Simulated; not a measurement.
# LuAl8Fe4, RPBE: a self-consistent calculation at fixed positions

Program: an electronic-structure code (development build), plane waves with its own PAW datasets. The cell is a slab in vacuum. It was generated, and needn't be a real material.

## Input

Lengths are in Å, energies in eV and positions fractional. Keys for the starting density, mixing and convergence are left out.

```yaml
crystal:
  lattice:
    - [5.017132, 0.0, 0.0]
    - [-2.502649, -6.132339, 0.0]
    - [0.0, 0.0, 18.47519]
  atoms:
    - { symbol: Lu, position: [0.462563, 0.99404, 0.285017] }
    - { symbol: Al, position: [0.828951, 0.773738, 0.223718] }
    - { symbol: Al, position: [0.26858, 0.728566, 0.047332] }
    - { symbol: Al, position: [0.557568, 0.23181, 0.04342] }
    - { symbol: Al, position: [0.022983, 0.193353, 0.211824] }
    - { symbol: Al, position: [0.13284, 0.308628, 0.072832] }
    - { symbol: Al, position: [0.660737, 0.361616, 0.185132] }
    - { symbol: Al, position: [0.286317, 0.678096, 0.175917] }
    - { symbol: Al, position: [0.812224, 0.700506, 0.08147] }
    - { symbol: Fe, position: [0.944836, 0.482775, 0.299253] }
    - { symbol: Fe, position: [0.710478, 0.988209, 0.135206] }
    - { symbol: Fe, position: [0.423823, 0.540445, 0.285724] }
    - { symbol: Fe, position: [0.165825, 0.003157, 0.119644] }
kpoints:
  mp_grid: { grid: [4, 3, 1], shift: [0.0, 0.5, 0.0] }
magnetization:
  spin_polarized: false
scf:
  occupations: { method: cold, width: 0.0784 }
  lower_state_search: "off"
hamiltonian:
  pseudopotentials: { kind: paw }
  xc: rpbe
basis:
  ecutwfc: 420
```

## Result

- Free energy: -37003.3472 eV per cell, -2846.4113 eV per atom (its zero depends on the PAW datasets)
- Energy extrapolated to zero smearing: -37003.3476 eV per cell
- Valence electrons: 113
- k-points at the start of the run: 7
- Spin: not polarised

Electrons near each atom are the smooth valence density's integral over a sphere (radii in Å: Lu 1.40, Al 1.40, Fe 1.40). The spheres may overlap, only waves up to 11 Å⁻¹ are summed, and the values aren't ionic charges.

| Atom | Electrons |
|---|---|
| Lu 1 | 22.84 |
| Al 2 | 2.57 |
| Al 3 | 2.28 |
| Al 4 | 2.11 |
| Al 5 | 2.61 |
| Al 6 | 2.30 |
| Al 7 | 2.27 |
| Al 8 | 2.46 |
| Al 9 | 2.45 |
| Fe 10 | 15.51 |
| Fe 11 | 16.32 |
| Fe 12 | 15.70 |
| Fe 13 | 16.34 |

Long-wave Fourier components of the smooth valence density, as its integral over the cell times exp(-iG·r), in electrons:

| h k l | d, Å | Re | Im |
|---|---|---|---|
| 0 0 1 | 18.475 | 22.5 | -92.5 |
| 0 0 2 | 9.238 | -49.6 | -17.8 |
| 0 0 3 | 6.158 | 9.73 | 15.7 |
| 0 1 0 | 6.132 | 20.2 | 4.22 |
| 0 1 1 | 5.820 | 25.2 | -13.3 |
| 0 1 -1 | 5.820 | 17.1 | 13.3 |
| 0 1 2 | 5.109 | 3.31 | -34.5 |
| 0 1 -2 | 5.109 | 3.21 | 28.0 |
| 1 0 0 | 4.645 | -14.7 | -4.73 |
| 1 -1 0 | 4.642 | -18.3 | 3.58 |
| 0 0 4 | 4.619 | 1.18 | -38.4 |
| 1 0 1 | 4.505 | 2.29 | 16.0 |
| 1 0 -1 | 4.505 | 9.53 | -15.1 |
| 1 -1 1 | 4.502 | 13.4 | 18.1 |

This state isn't known to be the ground state.
